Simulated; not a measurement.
# SO2Tm2, PBE +U: a self-consistent calculation at fixed positions

Program: an electronic-structure code (development build), plane waves with its own PAW datasets. The cell is a known structure type with other elements put in, at an estimated volume. It was generated, and needn't be a real material.

## Input

Lengths are in Å, energies in eV and positions fractional. Keys for the starting density, mixing and convergence are left out.

```yaml
crystal:
  lattice:
    - [1.85962741, 3.22096615, 0.0]
    - [-1.85962741, 3.22096615, 0.0]
    - [0.0, 0.0, 6.4165607]
  atoms:
    - { symbol: S, position: [0.0, 0.0, 0.0] }
    - { symbol: O, position: [0.3333, 0.3334, 0.64] }
    - { symbol: O, position: [0.6667, 0.6666, 0.36] }
    - { symbol: Tm, position: [0.3333, 0.3334, 0.29], spin: 2.0 }
    - { symbol: Tm, position: [0.6667, 0.6666, 0.71], spin: -2.0 }
kpoints:
  mp_grid: { grid: [6, 6, 3], shift: [0.0, 0.0, 0.0] }
magnetization:
  spin_polarized: true
scf:
  occupations: { method: tetrahedron }
hamiltonian:
  pseudopotentials: { kind: paw }
  xc: pbe
  hubbard:
    projectors: all-electron-ortho-atomic
    sites: [{ species: Tm, l: f, u_eff: 4.96 }]
basis:
  ecutwfc: 420
```

## Result

- Free energy: -27868.0913 eV per cell, -5573.6183 eV per atom (its zero depends on the PAW datasets)
- Valence electrons: 64
- k-points at the start of the run: 34
- Spin: collinear
- Total spin moment of the cell: about 0.0 μB

Electrons near each atom are the smooth valence density's integral over a sphere (radii in Å: S 1.32, O 0.95, Tm 1.40). The spheres may overlap, only waves up to 11 Å⁻¹ are summed, and the values aren't ionic charges. The spin moments are the program's own, from other spheres that don't overlap.

| Atom | Electrons | Spin moment, μB |
|---|---|---|
| S 1 | 5.45 | 0.00 |
| O 2 | 5.79 | 0.00 |
| O 3 | 5.79 | 0.00 |
| Tm 4 | 20.93 | 1.95 |
| Tm 5 | 20.93 | -1.95 |

Long-wave Fourier components of the smooth valence density, as its integral over the cell times exp(-iG·r), in electrons:

| h k l | d, Å | Re | Im |
|---|---|---|---|
| 0 0 1 | 6.417 | -12.3 | 0.00 |
| 0 1 0 | 3.221 | -18.1 | 0.00 |
| 1 0 0 | 3.221 | -18.0 | 0.00 |
| 1 1 0 | 3.221 | -18.0 | 0.00 |
| 0 0 2 | 3.208 | -27.1 | 0.00 |
| 0 1 1 | 2.879 | -10.4 | 0.00 |
| 0 1 -1 | 2.879 | 28.8 | 0.00 |
| 1 0 1 | 2.879 | -10.4 | 0.00 |
| 1 0 -1 | 2.879 | 28.8 | 0.00 |
| 1 1 1 | 2.879 | 28.8 | 0.00 |
| 1 1 -1 | 2.879 | -10.4 | 0.00 |
| 0 1 2 | 2.273 | 17.9 | 0.00 |
| 0 1 -2 | 2.273 | 8.62 | 0.00 |
| 1 0 2 | 2.273 | 17.9 | 0.00 |

This state isn't known to be the ground state. An open f shell has many self-consistent states, and a run often ends in a higher one.
